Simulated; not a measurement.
# Cu2O2Cl2, PBE0: a self-consistent calculation at fixed positions

Program: an electronic-structure code (development build), plane waves with its own PAW datasets. The cell is a known structure type with other elements put in, at an estimated volume. It was generated, and needn't be a real material.

## Input

Lengths are in Å, energies in eV and positions fractional. Keys for the starting density, mixing and convergence are left out.

```yaml
crystal:
  lattice:
    - [3.78049548, 0.0, 0.0]
    - [0.0, 3.32683566, 0.0]
    - [0.0, 0.0, 7.7122109]
  atoms:
    - { symbol: Cu, position: [0.0, 0.5, 0.097], spin: 1.0 }
    - { symbol: Cu, position: [0.5, 0.0, 0.903], spin: -1.0 }
    - { symbol: O, position: [0.0, 0.0, 0.917], spin: 0.0 }
    - { symbol: O, position: [0.5, 0.5, 0.083], spin: 0.0 }
    - { symbol: Cl, position: [0.0, 0.0, 0.305], spin: 0.0 }
    - { symbol: Cl, position: [0.5, 0.5, 0.695], spin: 0.0 }
kpoints:
  mp_grid: { grid: [5, 5, 3], shift: [0, 0, 0] }
magnetization:
  spin_polarized: true
scf:
  occupations: { method: fermi_dirac }
hamiltonian:
  pseudopotentials: { kind: paw }
  xc: pbe0
basis:
  ecutwfc: 420
```

## Result

- Free energy: -16539.5682 eV per cell, -2756.5947 eV per atom (its zero depends on the PAW datasets)
- Energy extrapolated to zero smearing: -16539.5679 eV per cell
- Valence electrons: 64
- k-points at the start of the run: 18
- Spin: collinear
- Total spin moment of the cell: about -4.0 μB

Electrons near each atom are the smooth valence density's integral over a sphere (radii in Å: Cu 1.40, O 0.95, Cl 1.28). The spheres may overlap, only waves up to 11 Å⁻¹ are summed, and the values aren't ionic charges. The spin moments are the program's own, from other spheres that don't overlap.

| Atom | Electrons | Spin moment, μB |
|---|---|---|
| Cu 1 | 18.98 | -0.99 |
| Cu 2 | 18.98 | -0.99 |
| O 3 | 5.64 | -0.60 |
| O 4 | 5.64 | -0.60 |
| Cl 5 | 6.19 | -0.33 |
| Cl 6 | 6.19 | -0.33 |

Long-wave Fourier components of the smooth valence density, as its integral over the cell times exp(-iG·r), in electrons:

| h k l | d, Å | Re | Im |
|---|---|---|---|
| 0 0 1 | 7.712 | 35.1 | 0.00 |
| 0 0 2 | 3.856 | 8.71 | 0.00 |
| 1 0 1 | 3.395 | 0.00 | -20.1 |
| 1 0 -1 | 3.395 | 0.00 | 20.1 |
| 0 1 1 | 3.055 | 0.00 | 14.2 |
| 0 1 -1 | 3.055 | 0.00 | -14.2 |
| 1 0 2 | 2.700 | 0.00 | -14.9 |
| 1 0 -2 | 2.700 | 0.00 | 14.9 |
| 0 0 3 | 2.571 | -2.12 | 0.00 |
| 0 1 2 | 2.519 | 0.00 | 34.7 |
| 0 1 -2 | 2.519 | 0.00 | -34.7 |
| 1 1 0 | 2.498 | -13.4 | 0.00 |
| 1 -1 0 | 2.498 | -13.4 | 0.00 |
| 1 1 1 | 2.376 | -16.0 | 0.00 |

This state isn't known to be the ground state.
